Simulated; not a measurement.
# Cr2, PBEsol: a self-consistent calculation at fixed positions

Program: an electronic-structure code (development build), plane waves with its own PAW datasets. The cell is a known structure type with other elements put in, at an estimated volume. It was generated, and needn't be a real material.

## Input

Lengths are in Å, energies in eV and positions fractional. Keys for the starting density, mixing and convergence are left out.

```yaml
crystal:
  lattice:
    - [1.312096, 2.272615, 0.0]
    - [-1.312096, 2.272615, 0.0]
    - [0.0, 0.0, 4.107398]
  atoms:
    - { symbol: Cr, position: [0.33333, 0.33334, 0.25] }
    - { symbol: Cr, position: [0.66666, 0.66667, 0.75] }
kpoints:
  mp_grid: { grid: [8, 8, 5], shift: [0.0, 0.0, 0.0] }
magnetization:
  spin_polarized: false
scf:
  occupations: { method: cold, width: 0.0409 }
  lower_state_search: "off"
hamiltonian:
  pseudopotentials: { kind: paw }
  xc: pbesol
basis:
  ecutwfc: 420
```

## Result

- Free energy: -6697.3284 eV per cell, -3348.6642 eV per atom (its zero depends on the PAW datasets)
- Energy extrapolated to zero smearing: -6697.3277 eV per cell
- Valence electrons: 28
- k-points at the start of the run: 30
- Spin: not polarised

Electrons near each atom are the smooth valence density's integral over a sphere (radii in Å: Cr 1.40). The spheres may overlap, only waves up to 11 Å⁻¹ are summed, and the values aren't ionic charges.

| Atom | Electrons |
|---|---|
| Cr 1 | 13.82 |
| Cr 2 | 13.82 |

Long-wave Fourier components of the smooth valence density, as its integral over the cell times exp(-iG·r), in electrons:

| h k l | d, Å | Re | Im |
|---|---|---|---|
| 0 1 0 | 2.273 | -7.49 | 0.00 |
| 1 0 0 | 2.273 | -7.49 | 0.00 |
| 1 1 0 | 2.273 | -7.49 | 0.00 |
| 0 0 2 | 2.054 | -13.4 | 0.00 |
| 0 1 1 | 1.988 | -11.2 | 0.00 |
| 0 1 -1 | 1.988 | 11.2 | 0.00 |
| 1 0 1 | 1.988 | -11.2 | 0.00 |
| 1 0 -1 | 1.988 | 11.2 | 0.00 |
| 1 1 1 | 1.988 | 11.2 | 0.00 |
| 1 1 -1 | 1.988 | -11.2 | 0.00 |
| 0 1 2 | 1.524 | 4.59 | 0.00 |
| 0 1 -2 | 1.524 | 4.59 | 0.00 |
| 1 0 2 | 1.524 | 4.59 | 0.00 |
| 1 0 -2 | 1.524 | 4.59 | 0.00 |

This state isn't known to be the ground state.
